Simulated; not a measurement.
# LaGaHSi, a composed functional: a self-consistent calculation at fixed positions

Program: an electronic-structure code (development build), plane waves with its own PAW datasets. The cell is a known structure type with other elements put in, at an estimated volume, with no exact symmetry. It was generated, and needn't be a real material.

## Input

Lengths are in Å, energies in eV and positions fractional. Keys for the starting density, mixing and convergence are left out.

```yaml
crystal:
  lattice:
    - [2.0970646, 3.52675388, 0.0332473]
    - [-2.03197734, 3.48917513, 0.00308271]
    - [0.03603088, 0.02505418, 4.83745414]
  atoms:
    - { symbol: La, position: [0.992923, 0.00587, 0.998483] }
    - { symbol: Ga, position: [0.656855, 0.660067, 0.528129] }
    - { symbol: H, position: [0.669199, 0.678496, 0.905307] }
    - { symbol: Si, position: [0.341468, 0.313942, 0.425228] }
kpoints:
  mp_grid: { grid: [5, 5, 4], shift: [0.0, 0.0, 0.0] }
magnetization:
  spin_polarized: false
scf:
  occupations: { method: fermi_dirac }
  lower_state_search: "off"
hamiltonian:
  pseudopotentials: { kind: paw }
  xc: { exchange: r2scan, correlation: pbesol }
basis:
  ecutwfc: 500
```

## Result

- Free energy: -10730.1335 eV per cell, -2682.5334 eV per atom (its zero depends on the PAW datasets)
- Energy extrapolated to zero smearing: -10730.1029 eV per cell
- Valence electrons: 29
- k-points at the start of the run: 51
- Spin: not polarised

Electrons near each atom are the smooth valence density's integral over a sphere (radii in Å: La 1.40, Ga 1.40, H 0.66, Si 1.40). The spheres may overlap, only waves up to 11 Å⁻¹ are summed, and the values aren't ionic charges.

| Atom | Electrons |
|---|---|
| La 1 | 8.23 |
| Ga 2 | 12.36 |
| H 3 | 0.70 |
| Si 4 | 3.51 |

Long-wave Fourier components of the smooth valence density, as its integral over the cell times exp(-iG·r), in electrons:

| h k l | d, Å | Re | Im |
|---|---|---|---|
| 0 0 1 | 4.837 | -5.32 | 1.31 |
| 1 0 0 | 3.587 | -1.67 | 7.78 |
| 0 1 0 | 3.530 | -1.24 | 7.32 |
| 1 1 0 | 3.507 | -0.40 | -8.23 |
| 1 0 1 | 2.906 | 6.78 | -6.66 |
| 0 1 -1 | 2.861 | 10.5 | -5.44 |
| 1 0 -1 | 2.857 | 10.6 | -5.15 |
| 1 1 1 | 2.853 | 9.40 | 6.27 |
| 0 1 1 | 2.841 | 6.24 | -6.97 |
| 1 1 -1 | 2.826 | 5.11 | 7.36 |
| 0 0 2 | 2.418 | 10.5 | -1.89 |
| 1 -1 0 | 2.064 | 9.22 | 0.28 |
| 2 1 0 | 2.051 | 9.03 | 1.18 |
| 1 0 2 | 2.022 | -0.64 | 6.88 |

This state isn't known to be the ground state.
